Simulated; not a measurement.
# S8Hg2Bi4, PBEsol: a self-consistent calculation at fixed positions

Program: an electronic-structure code (development build), plane waves with its own PAW datasets. The cell is a slab in vacuum. It was generated, and needn't be a real material.

## Input

Lengths are in Å, energies in eV and positions fractional. Keys for the starting density, mixing and convergence are left out.

```yaml
crystal:
  lattice:
    - [5.632547, 0.0, 0.0]
    - [0.004546, 5.608526, 0.0]
    - [0.0, 0.0, 24.498918]
  atoms:
    - { symbol: S, position: [0.792061, 0.701182, 0.138549] }
    - { symbol: S, position: [0.28868, 0.188693, 0.373831] }
    - { symbol: S, position: [0.792525, 0.163087, 0.033164] }
    - { symbol: S, position: [0.281032, 0.654418, 0.267527] }
    - { symbol: S, position: [0.326712, 0.148351, 0.138093] }
    - { symbol: S, position: [0.820115, 0.654463, 0.374344] }
    - { symbol: S, position: [0.345032, 0.702208, 0.03034] }
    - { symbol: S, position: [0.83204, 0.195209, 0.266491] }
    - { symbol: Hg, position: [0.56198, 0.420444, 0.201151] }
    - { symbol: Hg, position: [0.046512, 0.920711, 0.437627] }
    - { symbol: Bi, position: [0.064252, 0.424017, 0.085809] }
    - { symbol: Bi, position: [0.548359, 0.935772, 0.319918] }
    - { symbol: Bi, position: [0.059669, 0.936512, 0.202382] }
    - { symbol: Bi, position: [0.545738, 0.423832, 0.437457] }
kpoints:
  mp_grid: { grid: [3, 3, 1], shift: [0.0, 0.5, 0.0] }
magnetization:
  spin_polarized: false
scf:
  occupations: { method: fermi_dirac, width: 0.0866 }
  lower_state_search: "off"
hamiltonian:
  pseudopotentials: { kind: paw }
  xc: pbesol
basis:
  ecutwfc: 420
```

## Result

- Free energy: -83378.3775 eV per cell, -5955.5984 eV per atom (its zero depends on the PAW datasets)
- Energy extrapolated to zero smearing: -83378.2520 eV per cell
- Valence electrons: 148
- k-points at the start of the run: 5
- Spin: not polarised

Electrons near each atom are the smooth valence density's integral over a sphere (radii in Å: S 1.32, Hg 1.40, Bi 1.40). The spheres may overlap, only waves up to 11 Å⁻¹ are summed, and the values aren't ionic charges.

| Atom | Electrons |
|---|---|
| S 1 | 5.29 |
| S 2 | 5.38 |
| S 3 | 5.02 |
| S 4 | 5.31 |
| S 5 | 5.34 |
| S 6 | 5.31 |
| S 7 | 4.94 |
| S 8 | 5.37 |
| Hg 9 | 18.60 |
| Hg 10 | 18.56 |
| Bi 11 | 12.84 |
| Bi 12 | 12.94 |
| Bi 13 | 12.94 |
| Bi 14 | 12.77 |

Long-wave Fourier components of the smooth valence density, as its integral over the cell times exp(-iG·r), in electrons:

| h k l | d, Å | Re | Im |
|---|---|---|---|
| 0 0 1 | 24.499 | -5.47 | -98.9 |
| 0 0 2 | 12.249 | -8.71 | 1.27 |
| 0 0 3 | 8.166 | -14.3 | -28.8 |
| 0 0 4 | 6.125 | -1.89 | 27.5 |
| 1 0 0 | 5.633 | -0.17 | -0.37 |
| 0 1 0 | 5.609 | 1.28 | -1.51 |
| 1 0 1 | 5.489 | 7.32 | 3.98 |
| 1 0 -1 | 5.489 | 3.28 | -8.46 |
| 0 1 1 | 5.467 | -17.7 | -10.9 |
| 0 1 -1 | 5.467 | -15.2 | -7.07 |
| 1 0 2 | 5.117 | 13.8 | -15.2 |
| 1 0 -2 | 5.117 | 20.0 | 2.75 |
| 0 1 2 | 5.099 | -14.3 | 20.0 |
| 0 1 -2 | 5.099 | 7.36 | -19.5 |

This state isn't known to be the ground state.
